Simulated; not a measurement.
# As4Dy2Ni4, PBE: a self-consistent calculation at fixed positions

Program: an electronic-structure code (development build), plane waves with its own PAW datasets. The cell is a known structure type with other elements put in, then strained and with its atoms displaced. It was generated, and needn't be a real material.

## Input

Lengths are in Å, energies in eV and positions fractional. Keys for the starting density, mixing and convergence are left out.

```yaml
crystal:
  lattice:
    - [4.118221, -0.029883, -0.027889]
    - [-0.029883, 4.108591, 0.063239]
    - [-0.067948, 0.154073, 10.076775]
  atoms:
    - { symbol: As, position: [0.752586, 0.23636, 0.500944] }
    - { symbol: As, position: [0.261303, 0.72389, 0.502278] }
    - { symbol: As, position: [0.279673, 0.241946, 0.877011] }
    - { symbol: As, position: [0.764429, 0.764753, 0.124162] }
    - { symbol: Dy, position: [0.265237, 0.261026, 0.243281] }
    - { symbol: Dy, position: [0.736475, 0.751487, 0.753842] }
    - { symbol: Ni, position: [0.73006, 0.260892, 0.008949] }
    - { symbol: Ni, position: [0.234074, 0.756577, 0.007232] }
    - { symbol: Ni, position: [0.244198, 0.245833, 0.616229] }
    - { symbol: Ni, position: [0.736436, 0.732828, 0.371618] }
kpoints:
  mp_grid: { grid: [5, 5, 2], shift: [0.0, 0.0, 0.5] }
magnetization:
  spin_polarized: false
scf:
  occupations: { method: fermi_dirac }
  lower_state_search: "off"
hamiltonian:
  pseudopotentials: { kind: paw }
  xc: pbe
basis:
  ecutwfc: 420
```

## Result

- Free energy: -63994.2482 eV per cell, -6399.4248 eV per atom (its zero depends on the PAW datasets)
- Energy extrapolated to zero smearing: -63993.4092 eV per cell
- Valence electrons: 172
- k-points at the start of the run: 25
- Spin: not polarised

Electrons near each atom are the smooth valence density's integral over a sphere (radii in Å: As 1.40, Dy 1.40, Ni 1.38). The spheres may overlap, only waves up to 11 Å⁻¹ are summed, and the values aren't ionic charges.

| Atom | Electrons |
|---|---|
| As 1 | 14.29 |
| As 2 | 14.31 |
| As 3 | 14.30 |
| As 4 | 14.42 |
| Dy 5 | 17.91 |
| Dy 6 | 17.88 |
| Ni 7 | 17.86 |
| Ni 8 | 17.83 |
| Ni 9 | 18.01 |
| Ni 10 | 17.89 |

Long-wave Fourier components of the smooth valence density, as its integral over the cell times exp(-iG·r), in electrons:

| h k l | d, Å | Re | Im |
|---|---|---|---|
| 0 0 1 | 10.072 | 2.86 | -2.52 |
| 0 0 2 | 5.036 | 26.2 | -4.31 |
| 1 0 0 | 4.118 | -5.69 | 0.10 |
| 0 1 0 | 4.107 | -1.81 | -0.19 |
| 0 1 1 | 3.844 | 9.87 | 2.90 |
| 1 0 -1 | 3.829 | -8.04 | 1.28 |
| 1 0 1 | 3.794 | 7.76 | -0.22 |
| 0 1 -1 | 3.763 | -4.99 | -1.61 |
| 0 0 3 | 3.357 | 8.35 | -1.42 |
| 0 1 2 | 3.232 | -9.21 | -4.59 |
| 1 0 -2 | 3.209 | 10.5 | 2.08 |
| 1 0 2 | 3.167 | -7.34 | -6.81 |
| 0 1 -2 | 3.136 | 8.70 | -0.27 |
| 1 -1 0 | 2.929 | 25.2 | -2.82 |

This state isn't known to be the ground state.
